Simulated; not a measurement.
# Tl3Se3As, PBE: a self-consistent calculation at fixed positions

Program: an electronic-structure code (development build), plane waves with its own PAW datasets. The cell is strained, with displaced atoms. It was generated, and needn't be a real material.

## Input

Lengths are in Å, energies in eV and positions fractional. Keys for the starting density, mixing and convergence are left out.

```yaml
crystal:
  lattice:
    - [5.029999, 2.942989, 2.377485]
    - [-5.003108, 2.815498, 2.474978]
    - [-0.096964, -5.770979, 2.441271]
  atoms:
    - { symbol: Tl, position: [0.204388, 0.203736, 0.598207] }
    - { symbol: Tl, position: [0.585673, 0.199903, 0.201149] }
    - { symbol: Tl, position: [0.21238, 0.584998, 0.209106] }
    - { symbol: Se, position: [0.647429, 0.652865, 0.033734] }
    - { symbol: Se, position: [0.031064, 0.655138, 0.646266] }
    - { symbol: Se, position: [0.650383, 0.04313, 0.651136] }
    - { symbol: As, position: [0.747239, 0.735094, 0.750246] }
kpoints:
  mp_grid: { grid: [3, 3, 3], shift: [0.5, 0.0, 0.0] }
magnetization:
  spin_polarized: false
scf:
  occupations: { method: fermi_dirac }
  lower_state_search: "off"
hamiltonian:
  pseudopotentials: { kind: paw }
  xc: pbe
basis:
  ecutwfc: 420
```

## Result

- Free energy: -55596.1316 eV per cell, -7942.3045 eV per atom (its zero depends on the PAW datasets)
- Energy extrapolated to zero smearing: -55596.0882 eV per cell
- Valence electrons: 102
- k-points at the start of the run: 14
- Spin: not polarised

Electrons near each atom are the smooth valence density's integral over a sphere (radii in Å: Tl 1.40, Se 1.40, As 1.40). The spheres may overlap, only waves up to 11 Å⁻¹ are summed, and the values aren't ionic charges.

| Atom | Electrons |
|---|---|
| Tl 1 | 11.16 |
| Tl 2 | 11.16 |
| Tl 3 | 11.16 |
| Se 4 | 15.09 |
| Se 5 | 15.05 |
| Se 6 | 14.95 |
| As 7 | 14.43 |

Long-wave Fourier components of the smooth valence density, as the integral over the cell of the density times exp(-iG·r), in electrons:

| h k l | d, Å | Re | Im |
|---|---|---|---|
| 0 1 0 | 5.599 | -6.42 | 17.8 |
| 0 0 1 | 5.583 | -5.72 | 18.7 |
| 1 0 0 | 5.558 | -6.74 | 18.2 |
| 1 0 -1 | 5.054 | 0.31 | -0.45 |
| 1 -1 0 | 5.015 | 1.28 | -1.01 |
| 0 1 -1 | 4.944 | 0.51 | 0.36 |
| 1 -1 -1 | 3.790 | 10.4 | -9.47 |
| 1 1 -1 | 3.714 | 9.83 | 9.08 |
| 1 -1 1 | 3.674 | 14.6 | 11.3 |
| 0 1 1 | 3.389 | -24.6 | 19.9 |
| 1 1 0 | 3.356 | -25.3 | 20.0 |
| 1 0 1 | 3.338 | -26.7 | 20.8 |
| 1 0 -2 | 3.014 | -4.88 | -2.67 |
| 2 0 -1 | 3.002 | -6.18 | 3.25 |

This state isn't known to be the ground state.
